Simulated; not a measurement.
# O6CoSr2Fe, a composed functional: a self-consistent calculation at fixed positions

Program: an electronic-structure code (development build), plane waves with its own PAW datasets. The cell is a known structure type with other elements put in, at an estimated volume. It was generated, and needn't be a real material.

## Input

Lengths are in Å, energies in eV and positions fractional. Keys for the starting density, mixing and convergence are left out.

```yaml
crystal:
  lattice:
    - [0.0, 3.868487, 3.868487]
    - [3.868487, 0.0, 3.868487]
    - [3.868487, 3.868487, 0.0]
  atoms:
    - { symbol: O, position: [0.75, 0.25, 0.25] }
    - { symbol: O, position: [0.25, 0.75, 0.25] }
    - { symbol: O, position: [0.25, 0.75, 0.75] }
    - { symbol: O, position: [0.75, 0.25, 0.75] }
    - { symbol: O, position: [0.25, 0.25, 0.75] }
    - { symbol: O, position: [0.75, 0.75, 0.25] }
    - { symbol: Co, position: [0.5, 0.5, 0.5] }
    - { symbol: Sr, position: [0.25, 0.25, 0.25] }
    - { symbol: Sr, position: [0.75, 0.75, 0.75] }
    - { symbol: Fe, position: [0.0, 0.0, 0.0] }
kpoints:
  mp_grid: { grid: [4, 4, 4], shift: [0.0, 0.0, 0.0] }
magnetization:
  spin_polarized: false
scf:
  occupations: { method: fermi_dirac }
  lower_state_search: "off"
hamiltonian:
  pseudopotentials: { kind: paw }
  xc: { exchange: { rpw86: 0.29, slater: 0.71 }, correlation: pbesol }
basis:
  ecutwfc: 420
```

## Result

- Free energy: -19764.5868 eV per cell, -1976.4587 eV per atom (its zero depends on the PAW datasets)
- Energy extrapolated to zero smearing: -19764.3290 eV per cell
- Valence electrons: 89
- k-points at the start of the run: 8
- Spin: not polarised

Electrons near each atom are the smooth valence density's integral over a sphere (radii in Å: O 0.95, Co 1.39, Sr 1.40, Fe 1.40). The spheres may overlap, only waves up to 11 Å⁻¹ are summed, and the values aren't ionic charges.

| Atom | Electrons |
|---|---|
| O 1 | 5.58 |
| O 2 | 5.58 |
| O 3 | 5.58 |
| O 4 | 5.58 |
| O 5 | 5.58 |
| O 6 | 5.58 |
| Co 7 | 17.57 |
| Sr 8 | 8.02 |
| Sr 9 | 8.02 |
| Fe 10 | 16.63 |

Long-wave Fourier components of the smooth valence density, as its integral over the cell times exp(-iG·r), in electrons:

| h k l | d, Å | Re | Im |
|---|---|---|---|
| 0 1 0 | 4.467 | -1.11 | 0.00 |
| 1 0 0 | 4.467 | -1.11 | 0.00 |
| 0 0 1 | 4.467 | -1.11 | 0.00 |
| 1 1 1 | 4.467 | -1.11 | 0.00 |
| 0 1 1 | 3.869 | 24.5 | 0.00 |
| 1 0 1 | 3.869 | 24.5 | 0.00 |
| 1 1 0 | 3.869 | 24.5 | 0.00 |
| 0 1 -1 | 2.735 | 22.3 | 0.00 |
| 1 0 -1 | 2.735 | 22.3 | 0.00 |
| 1 -1 0 | 2.735 | 22.3 | 0.00 |
| 1 2 1 | 2.735 | 22.3 | 0.00 |
| 2 1 1 | 2.735 | 22.3 | 0.00 |
| 1 1 2 | 2.735 | 22.3 | 0.00 |
| 0 2 1 | 2.333 | -1.18 | 0.00 |

This state isn't known to be the ground state.
